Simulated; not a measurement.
# Na2S2O8, r2SCAN: a self-consistent calculation at fixed positions

Program: an electronic-structure code (development build), plane waves with its own PAW datasets. The cell is strained, with displaced atoms. It was generated, and needn't be a real material.

## Input

Lengths are in Å, energies in eV and positions fractional. Keys for the starting density, mixing and convergence are left out.

```yaml
crystal:
  lattice:
    - [4.958164, 0.104169, -0.011899]
    - [-0.62612, 5.66048, 0.093402]
    - [-1.50326, -1.420536, 5.956102]
  atoms:
    - { symbol: Na, position: [0.034919, 0.299619, 0.172968] }
    - { symbol: Na, position: [0.975893, 0.656495, 0.822667] }
    - { symbol: S, position: [0.587589, 0.788145, 0.233906] }
    - { symbol: S, position: [0.397245, 0.229917, 0.768237] }
    - { symbol: O, position: [0.606619, 0.026281, 0.427915] }
    - { symbol: O, position: [0.416473, 0.984987, 0.59267] }
    - { symbol: O, position: [0.829796, 0.898338, 0.113519] }
    - { symbol: O, position: [0.171089, 0.081223, 0.885591] }
    - { symbol: O, position: [0.293643, 0.659363, 0.129573] }
    - { symbol: O, position: [0.684985, 0.364, 0.86758] }
    - { symbol: O, position: [0.767126, 0.642244, 0.380763] }
    - { symbol: O, position: [0.166313, 0.323696, 0.600721] }
kpoints:
  mp_grid: { grid: [4, 3, 3], shift: [0.5, 0.5, 0.0] }
magnetization:
  spin_polarized: false
scf:
  occupations: { method: fermi_dirac }
  lower_state_search: "off"
hamiltonian:
  pseudopotentials: { kind: paw }
  xc: r2scan
basis:
  ecutwfc: 500
```

## Result

- Free energy: -9330.0540 eV per cell, -777.5045 eV per atom (its zero depends on the PAW datasets)
- Energy extrapolated to zero smearing: -9330.0540 eV per cell
- Valence electrons: 78
- k-points at the start of the run: 18
- Spin: not polarised

Electrons near each atom are the smooth valence density's integral over a sphere (radii in Å: Na 1.40, S 1.32, O 0.95). The spheres may overlap, only waves up to 11 Å⁻¹ are summed, and the values aren't ionic charges.

| Atom | Electrons |
|---|---|
| Na 1 | 8.30 |
| Na 2 | 8.39 |
| S 3 | 8.25 |
| S 4 | 8.13 |
| O 5 | 5.67 |
| O 6 | 5.66 |
| O 7 | 5.62 |
| O 8 | 5.59 |
| O 9 | 5.87 |
| O 10 | 5.88 |
| O 11 | 5.84 |
| O 12 | 5.79 |

Long-wave Fourier components of the smooth valence density, as its integral over the cell times exp(-iG·r), in electrons:

| h k l | d, Å | Re | Im |
|---|---|---|---|
| 0 0 1 | 5.974 | 6.05 | 0.27 |
| 0 1 0 | 5.545 | 2.23 | -0.91 |
| 1 0 0 | 4.760 | 5.05 | 0.28 |
| 0 1 -1 | 4.575 | -15.1 | 2.19 |
| 1 0 -1 | 4.329 | 2.65 | -1.79 |
| 1 -1 0 | 3.892 | -0.11 | 0.52 |
| 0 1 1 | 3.694 | 3.98 | 0.49 |
| 1 1 -1 | 3.455 | 18.3 | 2.22 |
| 1 1 0 | 3.385 | -19.1 | -3.07 |
| 1 -1 -1 | 3.371 | -18.7 | 0.75 |
| 1 0 1 | 3.316 | 18.8 | -0.95 |
| 1 -1 1 | 3.161 | 25.1 | -3.75 |
| 0 0 2 | 2.987 | -5.55 | -0.53 |
| 1 0 -2 | 2.903 | 7.91 | 1.82 |

This state isn't known to be the ground state.
